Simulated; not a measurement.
# WN2Se4, r2SCAN: a self-consistent calculation at fixed positions

Program: an electronic-structure code (development build), plane waves with its own PAW datasets. The cell is a known structure type with other elements put in, at an estimated volume. It was generated, and needn't be a real material.

## Input

Lengths are in Å, energies in eV and positions fractional. Keys for the starting density, mixing and convergence are left out.

```yaml
crystal:
  lattice:
    - [0.0, 5.553723, 0.0]
    - [5.553723, 0.0, 0.0]
    - [2.776862, 2.776862, -5.135553]
  atoms:
    - { symbol: W, position: [0.0, 0.0, 0.0] }
    - { symbol: "N", position: [0.0, 0.5, 0.0] }
    - { symbol: "N", position: [0.5, 0.0, 0.0] }
    - { symbol: Se, position: [0.357, 0.357, 0.7622] }
    - { symbol: Se, position: [0.643, 0.1192, 0.2378] }
    - { symbol: Se, position: [0.8808, 0.8808, 0.7622] }
    - { symbol: Se, position: [0.1192, 0.643, 0.2378] }
kpoints:
  mp_grid: { grid: [4, 4, 4], shift: [0.0, 0.0, 0.0] }
magnetization:
  spin_polarized: false
scf:
  occupations: { method: cold, width: 0.0313 }
  lower_state_search: "off"
hamiltonian:
  pseudopotentials: { kind: paw }
  xc: r2scan
basis:
  ecutwfc: 500
```

## Result

- Free energy: -33070.1500 eV per cell, -4724.3071 eV per atom (its zero depends on the PAW datasets)
- Energy extrapolated to zero smearing: -33070.1503 eV per cell
- Valence electrons: 88
- k-points at the start of the run: 13
- Spin: not polarised

Electrons near each atom are the smooth valence density's integral over a sphere (radii in Å: W 1.40, N 1.02, Se 1.40). The spheres may overlap, only waves up to 11 Å⁻¹ are summed, and the values aren't ionic charges.

| Atom | Electrons |
|---|---|
| W 1 | 13.13 |
| N 2 | 4.45 |
| N 3 | 4.45 |
| Se 4 | 15.13 |
| Se 5 | 15.13 |
| Se 6 | 15.13 |
| Se 7 | 15.13 |

Long-wave Fourier components of the smooth valence density, as its integral over the cell times exp(-iG·r), in electrons:

| h k l | d, Å | Re | Im |
|---|---|---|---|
| 0 0 1 | 5.136 | 23.8 | 0.00 |
| 0 1 0 | 4.885 | 13.6 | 0.00 |
| 1 0 0 | 4.885 | 13.6 | 0.00 |
| 0 1 1 | 4.885 | 13.6 | 0.00 |
| 1 0 1 | 4.885 | 13.6 | 0.00 |
| 1 1 1 | 3.927 | 1.94 | 0.00 |
| 1 -1 0 | 3.927 | 1.94 | 0.00 |
| 1 1 0 | 3.119 | 0.83 | 44.0 |
| 1 1 2 | 3.119 | 0.83 | -44.0 |
| 1 -1 1 | 3.119 | 0.83 | 44.0 |
| 1 -1 -1 | 3.119 | 0.83 | -44.0 |
| 0 1 -1 | 2.914 | 5.11 | 0.00 |
| 1 0 -1 | 2.914 | 5.11 | 0.00 |
| 0 1 2 | 2.914 | 5.11 | 0.00 |

This state isn't known to be the ground state.
